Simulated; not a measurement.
# O8V2Cu2, PBE +U: a self-consistent calculation at fixed positions

Program: an electronic-structure code (development build), plane waves with its own PAW datasets. The cell is a known structure type with other elements put in, at an estimated volume. It was generated, and needn't be a real material.

## Input

Lengths are in Å, energies in eV and positions fractional. Keys for the starting density, mixing and convergence are left out.

```yaml
crystal:
  lattice:
    - [4.66876103, 0.0, 0.0]
    - [-0.21391163, 4.7974509, 0.0]
    - [-0.90573894, 0.06392081, 5.70795099]
  atoms:
    - { symbol: O, position: [0.7872, 0.5738, 0.3783] }
    - { symbol: O, position: [0.2128, 0.4262, 0.6217] }
    - { symbol: V, position: [0.03598, 0.25649, 0.32487] }
    - { symbol: V, position: [0.96402, 0.74351, 0.67513] }
    - { symbol: O, position: [0.2202, 0.953, 0.4055] }
    - { symbol: O, position: [0.7798, 0.047, 0.5945] }
    - { symbol: Cu, position: [0.48962, 0.24404, 0.84441] }
    - { symbol: Cu, position: [0.51038, 0.75596, 0.15559] }
    - { symbol: O, position: [0.2496, 0.4282, 0.1465] }
    - { symbol: O, position: [0.7504, 0.5718, 0.8535] }
    - { symbol: O, position: [0.7348, 0.1009, 0.1212] }
    - { symbol: O, position: [0.2652, 0.8991, 0.8788] }
kpoints:
  mp_grid: { grid: [4, 4, 3], shift: [0.0, 0.0, 0.0] }
magnetization:
  spin_polarized: true
scf:
  occupations: { method: fermi_dirac }
hamiltonian:
  pseudopotentials: { kind: paw }
  xc: pbe
  hubbard:
    projectors: all-electron-ortho-atomic
    sites:
      - { species: Cu, l: d, u: 7.54, j: 0.93 }
      - { species: V, l: d, u: 2.58, j: 0.94 }
basis:
  ecutwfc: 420
```

## Result

- Free energy: -23604.8168 eV per cell, -1967.0681 eV per atom (its zero depends on the PAW datasets)
- Energy extrapolated to zero smearing: -23604.7131 eV per cell
- Valence electrons: 112
- k-points at the start of the run: 26
- Spin: collinear
- Total spin moment of the cell: about -0.2 μB

Electrons near each atom are the smooth valence density's integral over a sphere (radii in Å: O 0.95, V 1.40, Cu 1.40). The spheres may overlap, only waves up to 11 Å⁻¹ are summed, and the values aren't ionic charges. The spin moments are the program's own, from other spheres that don't overlap.

| Atom | Electrons | Spin moment, μB |
|---|---|---|
| O 1 | 5.64 | 0.18 |
| O 2 | 5.64 | 0.18 |
| V 3 | 13.94 | -0.13 |
| V 4 | 13.94 | -0.13 |
| O 5 | 5.59 | 0.24 |
| O 6 | 5.59 | 0.24 |
| Cu 7 | 19.02 | -0.58 |
| Cu 8 | 19.02 | -0.58 |
| O 9 | 5.65 | 0.10 |
| O 10 | 5.65 | 0.10 |
| O 11 | 5.66 | 0.06 |
| O 12 | 5.66 | 0.06 |

Long-wave Fourier components of the smooth valence density, as its integral over the cell times exp(-iG·r), in electrons:

| h k l | d, Å | Re | Im |
|---|---|---|---|
| 0 0 1 | 5.708 | 6.87 | 0.00 |
| 0 1 0 | 4.797 | 0.07 | 0.00 |
| 1 0 0 | 4.607 | -9.65 | 0.00 |
| 1 0 -1 | 3.894 | -27.9 | 0.00 |
| 0 1 1 | 3.693 | 6.51 | 0.00 |
| 0 1 -1 | 3.652 | -6.60 | 0.00 |
| 1 -1 0 | 3.395 | 3.07 | 0.00 |
| 1 0 1 | 3.339 | -29.8 | 0.00 |
| 1 1 0 | 3.255 | -8.58 | 0.00 |
| 1 -1 -1 | 3.090 | -42.2 | 0.00 |
| 1 1 -1 | 2.961 | 36.8 | 0.00 |
| 0 0 2 | 2.854 | -18.2 | 0.00 |
| 1 -1 1 | 2.772 | 33.1 | 0.00 |
| 1 1 1 | 2.710 | -31.5 | 0.00 |

This state isn't known to be the ground state.
